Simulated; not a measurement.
# NaCl6YCs2, a composed functional: a self-consistent calculation at fixed positions

Program: an electronic-structure code (development build), plane waves with its own PAW datasets. The cell is a known structure type with other elements put in, at an estimated volume. It was generated, and needn't be a real material.

## Input

Lengths are in Å, energies in eV and positions fractional. Keys for the starting density, mixing and convergence are left out.

```yaml
crystal:
  lattice:
    - [0.0, 5.448667, 5.448667]
    - [5.448667, 0.0, 5.448667]
    - [5.448667, 5.448667, 0.0]
  atoms:
    - { symbol: Na, position: [0.5, 0.5, 0.5] }
    - { symbol: Cl, position: [0.7554, 0.2446, 0.2446] }
    - { symbol: Cl, position: [0.2446, 0.7554, 0.2446] }
    - { symbol: Cl, position: [0.2446, 0.7554, 0.7554] }
    - { symbol: Cl, position: [0.7554, 0.2446, 0.7554] }
    - { symbol: Cl, position: [0.2446, 0.2446, 0.7554] }
    - { symbol: Cl, position: [0.7554, 0.7554, 0.2446] }
    - { symbol: "Y", position: [0.0, 0.0, 0.0] }
    - { symbol: Cs, position: [0.25, 0.25, 0.25] }
    - { symbol: Cs, position: [0.75, 0.75, 0.75] }
kpoints:
  mp_grid: { grid: [3, 3, 3], shift: [0.0, 0.0, 0.0] }
magnetization:
  spin_polarized: false
scf:
  occupations: { method: fermi_dirac }
  lower_state_search: "off"
hamiltonian:
  pseudopotentials: { kind: paw }
  xc:
    exchange: { pbe: { weight: 1.0, kappa: 1.108, mu: 0.1093 } }
    correlation: { pbe: { weight: 1.0, beta: 0.0678 } }
basis:
  ecutwfc: 420
```

## Result

- Free energy: -22725.3135 eV per cell, -2272.5314 eV per atom (its zero depends on the PAW datasets)
- Energy extrapolated to zero smearing: -22725.3135 eV per cell
- Valence electrons: 80
- k-points at the start of the run: 4
- Spin: not polarised

Electrons near each atom are the smooth valence density's integral over a sphere (radii in Å: Na 1.40, Cl 1.28, Y 1.40, Cs 1.40). The spheres may overlap, only waves up to 11 Å⁻¹ are summed, and the values aren't ionic charges.

| Atom | Electrons |
|---|---|
| Na 1 | 8.25 |
| Cl 2 | 6.22 |
| Cl 3 | 6.22 |
| Cl 4 | 6.22 |
| Cl 5 | 6.22 |
| Cl 6 | 6.22 |
| Cl 7 | 6.22 |
| Y 8 | 8.78 |
| Cs 9 | 6.68 |
| Cs 10 | 6.68 |

Long-wave Fourier components of the smooth valence density, as its integral over the cell times exp(-iG·r), in electrons:

| h k l | d, Å | Re | Im |
|---|---|---|---|
| 0 0 1 | 6.292 | 1.91 | 0.00 |
| 0 1 0 | 6.292 | 1.91 | 0.00 |
| 1 0 0 | 6.292 | 1.91 | 0.00 |
| 1 1 1 | 6.292 | 1.91 | 0.00 |
| 0 1 1 | 5.449 | 15.4 | 0.00 |
| 1 0 1 | 5.449 | 15.4 | 0.00 |
| 1 1 0 | 5.449 | 15.4 | 0.00 |
| 0 1 -1 | 3.853 | 13.3 | 0.00 |
| 1 0 -1 | 3.853 | 13.3 | 0.00 |
| 1 1 2 | 3.853 | 13.3 | 0.00 |
| 1 2 1 | 3.853 | 13.3 | 0.00 |
| 1 -1 0 | 3.853 | 13.3 | 0.00 |
| 2 1 1 | 3.853 | 13.3 | 0.00 |
| 0 1 2 | 3.286 | -1.44 | 0.00 |

This state isn't known to be the ground state.
